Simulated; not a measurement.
# CuO6TeBa2, PBE: a self-consistent calculation at fixed positions

Program: an electronic-structure code (development build), plane waves with its own PAW datasets. The cell is strained, with displaced atoms. It was generated, and needn't be a real material.

## Input

Lengths are in Å, energies in eV and positions fractional. Keys for the starting density, mixing and convergence are left out.

```yaml
crystal:
  lattice:
    - [-0.110308, 5.639002, 0.176553]
    - [5.77206, -0.110308, -0.079799]
    - [2.89256, 2.627871, -4.304966]
  atoms:
    - { symbol: Cu, position: [0.031849, 0.014676, 0.998774] }
    - { symbol: O, position: [0.221161, 0.26628, 0.999753] }
    - { symbol: O, position: [0.264834, 0.734779, 0.017606] }
    - { symbol: O, position: [0.763927, 0.727491, 0.991296] }
    - { symbol: O, position: [0.72854, 0.264112, 0.958653] }
    - { symbol: Te, position: [0.522174, 0.510602, 0.983549] }
    - { symbol: O, position: [0.292378, 0.293691, 0.401396] }
    - { symbol: O, position: [0.733613, 0.727657, 0.553869] }
    - { symbol: Ba, position: [0.757779, 0.260064, 0.501278] }
    - { symbol: Ba, position: [0.225522, 0.751561, 0.514525] }
kpoints:
  mp_grid: { grid: [4, 4, 4], shift: [0.5, 0.5, 0.0] }
magnetization:
  spin_polarized: false
scf:
  occupations: { method: fermi_dirac }
  lower_state_search: "off"
hamiltonian:
  pseudopotentials: { kind: paw }
  xc: pbe
basis:
  ecutwfc: 420
```

## Result

- Free energy: -28910.1470 eV per cell, -2891.0147 eV per atom (its zero depends on the PAW datasets)
- Energy extrapolated to zero smearing: -28910.0860 eV per cell
- Valence electrons: 91
- k-points at the start of the run: 32
- Spin: not polarised

Electrons near each atom are the smooth valence density's integral over a sphere (radii in Å: Cu 1.40, O 0.95, Te 1.40, Ba 1.40). The spheres may overlap, only waves up to 11 Å⁻¹ are summed, and the values aren't ionic charges.

| Atom | Electrons |
|---|---|
| Cu 1 | 18.68 |
| O 2 | 5.71 |
| O 3 | 5.67 |
| O 4 | 5.77 |
| O 5 | 5.73 |
| Te 6 | 15.59 |
| O 7 | 5.77 |
| O 8 | 5.75 |
| Ba 9 | 7.39 |
| Ba 10 | 7.39 |

Long-wave Fourier components of the smooth valence density, as its integral over the cell times exp(-iG·r), in electrons:

| h k l | d, Å | Re | Im |
|---|---|---|---|
| 0 1 1 | 4.865 | 0.68 | -2.07 |
| 1 0 0 | 4.863 | 3.75 | -1.35 |
| 0 1 0 | 4.749 | -0.43 | -0.59 |
| 1 0 1 | 4.596 | -1.59 | -3.13 |
| 0 0 1 | 4.346 | 28.3 | 1.65 |
| 1 -1 0 | 4.105 | 26.9 | -3.58 |
| 1 1 1 | 3.955 | 26.1 | -5.36 |
| 1 -1 -1 | 3.084 | 22.2 | -0.54 |
| 1 1 0 | 2.963 | 21.0 | -5.07 |
| 1 -1 1 | 2.894 | 22.1 | -2.16 |
| 1 1 2 | 2.889 | 20.7 | -5.08 |
| 0 2 1 | 2.884 | 20.7 | -4.81 |
| 2 0 1 | 2.814 | 19.9 | -8.76 |
| 1 0 -1 | 2.643 | 11.5 | -2.02 |

This state isn't known to be the ground state.
